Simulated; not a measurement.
# Cs2H2, HSE06: a self-consistent calculation at fixed positions

Program: an electronic-structure code (development build), plane waves with its own PAW datasets. The cell is strained, with displaced atoms. It was generated, and needn't be a real material.

## Input

Lengths are in Å, energies in eV and positions fractional. Keys for the starting density, mixing and convergence are left out.

```yaml
crystal:
  lattice:
    - [-3.204983, 9.1e-05, 3.289146]
    - [3.022411, 0.016829, 3.106575]
    - [0.016738, 5.941951, 0.016921]
  atoms:
    - { symbol: Cs, position: [0.04988, 0.987079, 0.987476] }
    - { symbol: Cs, position: [0.527193, 0.505078, 0.560923] }
    - { symbol: H, position: [0.065088, 0.092885, 0.508573] }
    - { symbol: H, position: [0.50775, 0.494542, 0.980876] }
kpoints:
  mp_grid: { grid: [3, 3, 2], shift: [0, 0, 0] }
magnetization:
  spin_polarized: false
scf:
  occupations: { method: gaussian, width: 0.0217 }
hamiltonian:
  pseudopotentials: { kind: paw }
  xc: hse06
basis:
  ecutwfc: 420
```

## Result

The hybrid ran on the mesh above. Its free energy and density were then corrected to a 4×4×3 mesh, by adding the change that a PBE run showed between the two meshes.

- Free energy: -11383.5427 eV per cell, -2845.8857 eV per atom (its zero depends on the PAW datasets)
- Valence electrons: 20
- k-points at the start of the run: 10
- Spin: not polarised

Electrons near each atom are the smooth valence density's integral over a sphere (radii in Å: Cs 1.40, H 0.66). The spheres may overlap, only waves up to 11 Å⁻¹ are summed, and the values aren't ionic charges.

| Atom | Electrons |
|---|---|
| Cs 1 | 6.70 |
| Cs 2 | 6.72 |
| H 3 | 0.61 |
| H 4 | 0.62 |

Long-wave Fourier components of the smooth valence density, as its integral over the cell times exp(-iG·r), in electrons:

| h k l | d, Å | Re | Im |
|---|---|---|---|
| 0 0 1 | 5.942 | 0.43 | 3.10 |
| 1 0 0 | 4.591 | -0.28 | -1.13 |
| 0 1 0 | 4.333 | -0.21 | -0.06 |
| 1 0 -1 | 3.633 | 5.92 | -0.22 |
| 1 0 1 | 3.633 | 5.63 | -2.73 |
| 0 1 1 | 3.514 | 5.73 | -0.51 |
| 0 1 -1 | 3.488 | 5.76 | 1.88 |
| 1 1 0 | 3.194 | 8.12 | -2.27 |
| 1 -1 0 | 3.110 | 8.02 | -1.62 |
| 0 0 2 | 2.971 | 6.79 | -1.49 |
| 1 1 1 | 2.820 | 0.81 | 1.83 |
| 1 1 -1 | 2.806 | 0.23 | -0.69 |
| 1 -1 -1 | 2.762 | -0.18 | -2.06 |
| 1 -1 1 | 2.749 | 0.21 | 0.38 |

This state isn't known to be the ground state.
